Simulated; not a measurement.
# Ag4Se10Ni2, a composed functional: a self-consistent calculation at fixed positions

Program: an electronic-structure code (development build), plane waves with its own PAW datasets. The cell is a known structure type with other elements put in, at an estimated volume. It was generated, and needn't be a real material.

## Input

Lengths are in Å, energies in eV and positions fractional. Keys for the starting density, mixing and convergence are left out.

```yaml
crystal:
  lattice:
    - [3.511138, 0.0, 0.0]
    - [1.755569, -6.450084, 0.0]
    - [0.0, 0.0, -15.71367]
  atoms:
    - { symbol: Ag, position: [0.72116, 0.55768, 0.88978] }
    - { symbol: Ag, position: [0.27884, 0.44232, 0.38978] }
    - { symbol: Ag, position: [0.27884, 0.44232, 0.11022] }
    - { symbol: Ag, position: [0.72116, 0.55768, 0.61022] }
    - { symbol: Se, position: [0.82679, 0.34642, 0.75] }
    - { symbol: Se, position: [0.17321, 0.65358, 0.25] }
    - { symbol: Se, position: [0.35417, 0.29166, 0.95066] }
    - { symbol: Se, position: [0.64583, 0.70834, 0.45066] }
    - { symbol: Se, position: [0.64583, 0.70834, 0.04934] }
    - { symbol: Se, position: [0.35417, 0.29166, 0.54934] }
    - { symbol: Se, position: [0.08046, 0.83908, 0.86227] }
    - { symbol: Se, position: [0.91954, 0.16092, 0.36227] }
    - { symbol: Se, position: [0.91954, 0.16092, 0.13773] }
    - { symbol: Se, position: [0.08046, 0.83908, 0.63773] }
    - { symbol: Ni, position: [0.20096, 0.59808, 0.75] }
    - { symbol: Ni, position: [0.79904, 0.40192, 0.25] }
kpoints:
  mp_grid: { grid: [5, 3, 2], shift: [0.0, 0.5, 0.5] }
magnetization:
  spin_polarized: false
scf:
  occupations: { method: fermi_dirac }
  lower_state_search: "off"
hamiltonian:
  pseudopotentials: { kind: paw }
  xc: { exchange: pbe, correlation: lyp }
basis:
  ecutwfc: 420
```

## Result

- Free energy: -96715.7891 eV per cell, -6044.7368 eV per atom (its zero depends on the PAW datasets)
- Energy extrapolated to zero smearing: -96715.5704 eV per cell
- Valence electrons: 272
- k-points at the start of the run: 8
- Spin: not polarised

Electrons near each atom are the smooth valence density's integral over a sphere (radii in Å: Ag 1.40, Se 1.40, Ni 1.38). The spheres may overlap, only waves up to 11 Å⁻¹ are summed, and the values aren't ionic charges.

| Atom | Electrons |
|---|---|
| Ag 1 | 18.26 |
| Ag 2 | 18.26 |
| Ag 3 | 18.26 |
| Ag 4 | 18.26 |
| Se 5 | 15.03 |
| Se 6 | 15.03 |
| Se 7 | 14.84 |
| Se 8 | 14.84 |
| Se 9 | 14.84 |
| Se 10 | 14.84 |
| Se 11 | 14.93 |
| Se 12 | 14.93 |
| Se 13 | 14.93 |
| Se 14 | 14.93 |
| Ni 15 | 17.81 |
| Ni 16 | 17.81 |

Long-wave Fourier components of the smooth valence density, as its integral over the cell times exp(-iG·r), in electrons:

| h k l | d, Å | Re | Im |
|---|---|---|---|
| 0 0 2 | 7.857 | -11.9 | 0.00 |
| 0 1 0 | 6.450 | -92.1 | 0.00 |
| 0 1 1 | 5.967 | -31.0 | 0.00 |
| 0 1 -1 | 5.967 | 31.0 | 0.00 |
| 0 1 2 | 4.985 | 14.5 | 0.00 |
| 0 1 -2 | 4.985 | 14.5 | 0.00 |
| 0 1 3 | 4.066 | -4.67 | 0.00 |
| 0 1 -3 | 4.066 | 4.67 | 0.00 |
| 0 0 4 | 3.928 | -30.7 | 0.00 |
| 1 0 0 | 3.388 | 22.0 | 0.00 |
| 1 1 0 | 3.388 | 22.0 | 0.00 |
| 0 1 4 | 3.355 | -16.6 | 0.00 |
| 0 1 -4 | 3.355 | -16.6 | 0.00 |
| 1 0 1 | 3.312 | 1.04 | 0.00 |

This state isn't known to be the ground state.
